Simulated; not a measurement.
# Ba7F16, PBE: a self-consistent calculation at fixed positions

Program: an electronic-structure code (development build), plane waves with its own PAW datasets. The cell is a crystal's, with a point defect. It was generated, and needn't be a real material.

## Input

Lengths are in Å, energies in eV and positions fractional. Keys for the starting density, mixing and convergence are left out.

```yaml
crystal:
  lattice:
    - [0.0, 6.20399701, 6.20399701]
    - [6.20399701, 0.0, 6.20399701]
    - [6.20399701, 6.20399701, 0.0]
  atoms:
    - { symbol: Ba, position: [0.0, 0.0, 0.5] }
    - { symbol: Ba, position: [0.0, 0.5, 0.0] }
    - { symbol: Ba, position: [0.0, 0.5, 0.5] }
    - { symbol: Ba, position: [0.5, 0.0, 0.0] }
    - { symbol: Ba, position: [0.5, 0.0, 0.5] }
    - { symbol: Ba, position: [0.5, 0.5, 0.0] }
    - { symbol: Ba, position: [0.5, 0.5, 0.5] }
    - { symbol: F, position: [0.125, 0.125, 0.125], spin: 0.125 }
    - { symbol: F, position: [0.125, 0.125, 0.625], spin: 0.125 }
    - { symbol: F, position: [0.125, 0.625, 0.125], spin: 0.125 }
    - { symbol: F, position: [0.125, 0.625, 0.625] }
    - { symbol: F, position: [0.625, 0.125, 0.125], spin: 0.125 }
    - { symbol: F, position: [0.625, 0.125, 0.625] }
    - { symbol: F, position: [0.625, 0.625, 0.125] }
    - { symbol: F, position: [0.625, 0.625, 0.625] }
    - { symbol: F, position: [0.375, 0.375, 0.375] }
    - { symbol: F, position: [0.375, 0.375, 0.875] }
    - { symbol: F, position: [0.375, 0.875, 0.375] }
    - { symbol: F, position: [0.375, 0.875, 0.875], spin: 0.125 }
    - { symbol: F, position: [0.875, 0.375, 0.375] }
    - { symbol: F, position: [0.875, 0.375, 0.875], spin: 0.125 }
    - { symbol: F, position: [0.875, 0.875, 0.375], spin: 0.125 }
    - { symbol: F, position: [0.875, 0.875, 0.875], spin: 0.125 }
kpoints:
  mp_grid: { grid: [3, 3, 3], shift: [0.0, 0.0, 0.0] }
magnetization:
  spin_polarized: true
scf:
  occupations: { method: gaussian, width: 0.0846 }
hamiltonian:
  pseudopotentials: { kind: paw }
  xc: pbe
basis:
  ecutwfc: 420
total_charge: -1
```

## Result

- Free energy: -54613.8768 eV per cell, -2374.5164 eV per atom (its zero depends on the PAW datasets)
- Energy extrapolated to zero smearing: -54613.8453 eV per cell
- Valence electrons: 183
- k-points at the start of the run: 4
- Spin: collinear
- Total spin moment of the cell: about 1.0 μB

Electrons near each atom are the smooth valence density's integral over a sphere (radii in Å: Ba 1.40, F 0.96). The spheres may overlap, only waves up to 11 Å⁻¹ are summed, and the values aren't ionic charges. The spin moments are the program's own, from other spheres that don't overlap.

| Atom | Electrons | Spin moment, μB |
|---|---|---|
| Ba 1 | 7.37 | 0.00 |
| Ba 2 | 7.37 | 0.00 |
| Ba 3 | 7.37 | 0.00 |
| Ba 4 | 7.37 | 0.00 |
| Ba 5 | 7.37 | 0.00 |
| Ba 6 | 7.37 | 0.00 |
| Ba 7 | 7.37 | 0.00 |
| F 8 | 6.64 | 0.12 |
| F 9 | 6.64 | 0.12 |
| F 10 | 6.64 | 0.12 |
| F 11 | 6.71 | 0.00 |
| F 12 | 6.64 | 0.12 |
| F 13 | 6.71 | 0.00 |
| F 14 | 6.71 | 0.00 |
| F 15 | 6.71 | 0.00 |
| F 16 | 6.71 | 0.00 |
| F 17 | 6.71 | 0.00 |
| F 18 | 6.71 | 0.00 |
| F 19 | 6.64 | 0.12 |
| F 20 | 6.71 | 0.00 |
| F 21 | 6.64 | 0.12 |
| F 22 | 6.64 | 0.12 |
| F 23 | 6.64 | 0.12 |

Long-wave Fourier components of the smooth valence density, as its integral over the cell times exp(-iG·r), in electrons:

| h k l | d, Å | Re | Im |
|---|---|---|---|
| 0 1 0 | 7.164 | -7.69 | 0.00 |
| 1 0 0 | 7.164 | -7.69 | 0.00 |
| 0 0 1 | 7.164 | -7.69 | 0.00 |
| 1 1 1 | 7.164 | -7.69 | 0.00 |
| 0 1 1 | 6.204 | -7.21 | 0.00 |
| 1 0 1 | 6.204 | -7.21 | 0.00 |
| 1 1 0 | 6.204 | -7.21 | 0.00 |
| 0 1 -1 | 4.387 | -5.68 | 0.00 |
| 1 0 -1 | 4.387 | -5.68 | 0.00 |
| 1 1 2 | 4.387 | -5.68 | 0.00 |
| 1 2 1 | 4.387 | -5.68 | 0.00 |
| 1 -1 0 | 4.387 | -5.68 | 0.00 |
| 2 1 1 | 4.387 | -5.68 | 0.00 |
| 0 1 2 | 3.741 | -4.75 | 0.00 |

This state isn't known to be the ground state.
